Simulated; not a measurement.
# H2Br2, PBE: a self-consistent calculation at fixed positions

Program: an electronic-structure code (development build), plane waves with its own PAW datasets. The cell is disordered. It was generated, and needn't be a real material.

## Input

Lengths are in Å, energies in eV and positions fractional. Keys for the starting density, mixing and convergence are left out.

```yaml
crystal:
  lattice:
    - [3.378931, 0.335038, 0.699032]
    - [0.009496, 6.474609, 0.062266]
    - [-2.585076, -0.293121, 4.071327]
  atoms:
    - { symbol: H, position: [0.349161, 0.447051, 0.433766] }
    - { symbol: H, position: [0.897229, 0.951238, 0.355106] }
    - { symbol: Br, position: [0.133204, 0.117903, 0.927288] }
    - { symbol: Br, position: [0.609222, 0.602844, 0.011261] }
kpoints:
  mp_grid: { grid: [6, 3, 4], shift: [0.0, 0.0, 0.5] }
magnetization:
  spin_polarized: false
scf:
  occupations: { method: fermi_dirac }
  lower_state_search: "off"
hamiltonian:
  pseudopotentials: { kind: paw }
  xc: pbe
basis:
  ecutwfc: 420
```

## Result

- Free energy: -5592.8758 eV per cell, -1398.2190 eV per atom (its zero depends on the PAW datasets)
- Energy extrapolated to zero smearing: -5592.8220 eV per cell
- Valence electrons: 16
- k-points at the start of the run: 36
- Spin: not polarised

Electrons near each atom are the smooth valence density's integral over a sphere (radii in Å: H 0.66, Br 1.40). The spheres may overlap, only waves up to 11 Å⁻¹ are summed, and the values aren't ionic charges.

| Atom | Electrons |
|---|---|
| H 1 | 0.36 |
| H 2 | 0.36 |
| Br 3 | 5.76 |
| Br 4 | 5.75 |

Long-wave Fourier components of the smooth valence density, as its integral over the cell times exp(-iG·r), in electrons:

| h k l | d, Å | Re | Im |
|---|---|---|---|
| 0 1 0 | 6.441 | -0.33 | -0.44 |
| 0 0 1 | 4.512 | 7.82 | 0.89 |
| 0 1 -1 | 3.729 | -1.72 | -1.22 |
| 0 1 1 | 3.663 | 1.04 | 1.28 |
| 1 0 0 | 3.225 | -0.18 | -0.45 |
| 0 2 0 | 3.221 | 2.03 | -5.48 |
| 1 0 -1 | 3.218 | -1.74 | -0.82 |
| 1 1 -1 | 3.002 | -1.22 | -5.49 |
| 1 1 0 | 2.990 | 1.06 | -4.56 |
| 1 -1 0 | 2.789 | 5.52 | 0.09 |
| 1 -1 -1 | 2.770 | 3.53 | -1.03 |
| 0 2 -1 | 2.645 | -0.84 | -3.85 |
| 0 2 1 | 2.598 | 1.23 | -4.44 |
| 1 2 -1 | 2.400 | -1.14 | 1.14 |

This state isn't known to be the ground state.
